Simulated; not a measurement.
# MgLiGeAu, r2SCAN: a self-consistent calculation at fixed positions

Program: an electronic-structure code (development build), plane waves with its own PAW datasets. The cell is a known structure type with other elements put in, then strained and with its atoms displaced. It was generated, and needn't be a real material.

## Input

Lengths are in Å, energies in eV and positions fractional. Keys for the starting density, mixing and convergence are left out.

```yaml
crystal:
  lattice:
    - [-0.060744, 3.020648, 3.235326]
    - [3.152479, 0.060298, 3.114284]
    - [3.181339, 2.928466, 0.031438]
  atoms:
    - { symbol: Mg, position: [0.430299, 0.559511, 0.524948] }
    - { symbol: Li, position: [0.742861, 0.765882, 0.820101] }
    - { symbol: Ge, position: [0.959178, 0.980132, 0.982344] }
    - { symbol: Au, position: [0.258457, 0.221622, 0.262269] }
kpoints:
  mp_grid: { grid: [5, 5, 5], shift: [0.5, 0.5, 0.0] }
magnetization:
  spin_polarized: false
scf:
  occupations: { method: fermi_dirac, width: 0.1387 }
  lower_state_search: "off"
hamiltonian:
  pseudopotentials: { kind: paw }
  xc: r2scan
basis:
  ecutwfc: 500
```

## Result

- Free energy: -19598.2799 eV per cell, -4899.5700 eV per atom (its zero depends on the PAW datasets)
- Energy extrapolated to zero smearing: -19598.2678 eV per cell
- Valence electrons: 46
- k-points at the start of the run: 63
- Spin: not polarised

Electrons near each atom are the smooth valence density's integral over a sphere (radii in Å: Mg 1.40, Li 1.40, Ge 1.40, Au 1.40). The spheres may overlap, only waves up to 11 Å⁻¹ are summed, and the values aren't ionic charges.

| Atom | Electrons |
|---|---|
| Mg 1 | 9.34 |
| Li 2 | 3.15 |
| Ge 3 | 13.20 |
| Au 4 | 18.19 |

Long-wave Fourier components of the smooth valence density, as its integral over the cell times exp(-iG·r), in electrons:

| h k l | d, Å | Re | Im |
|---|---|---|---|
| 1 0 0 | 3.678 | 2.64 | -12.2 |
| 1 1 1 | 3.588 | 0.11 | 17.4 |
| 0 0 1 | 3.529 | 2.89 | -9.10 |
| 0 1 0 | 3.491 | 6.02 | -6.91 |
| 0 1 1 | 3.196 | 2.11 | -1.63 |
| 1 1 0 | 3.155 | 2.45 | 2.77 |
| 1 0 1 | 2.942 | 2.61 | 7.66 |
| 1 0 -1 | 2.277 | 23.1 | 5.59 |
| 1 2 1 | 2.215 | 21.0 | 2.75 |
| 2 1 1 | 2.207 | 21.0 | 6.66 |
| 1 -1 0 | 2.175 | 21.1 | 3.77 |
| 1 1 2 | 2.154 | 20.8 | 1.39 |
| 0 1 -1 | 2.100 | 22.0 | 1.27 |
| 1 -1 -1 | 1.939 | 5.76 | 0.74 |

This state isn't known to be the ground state.
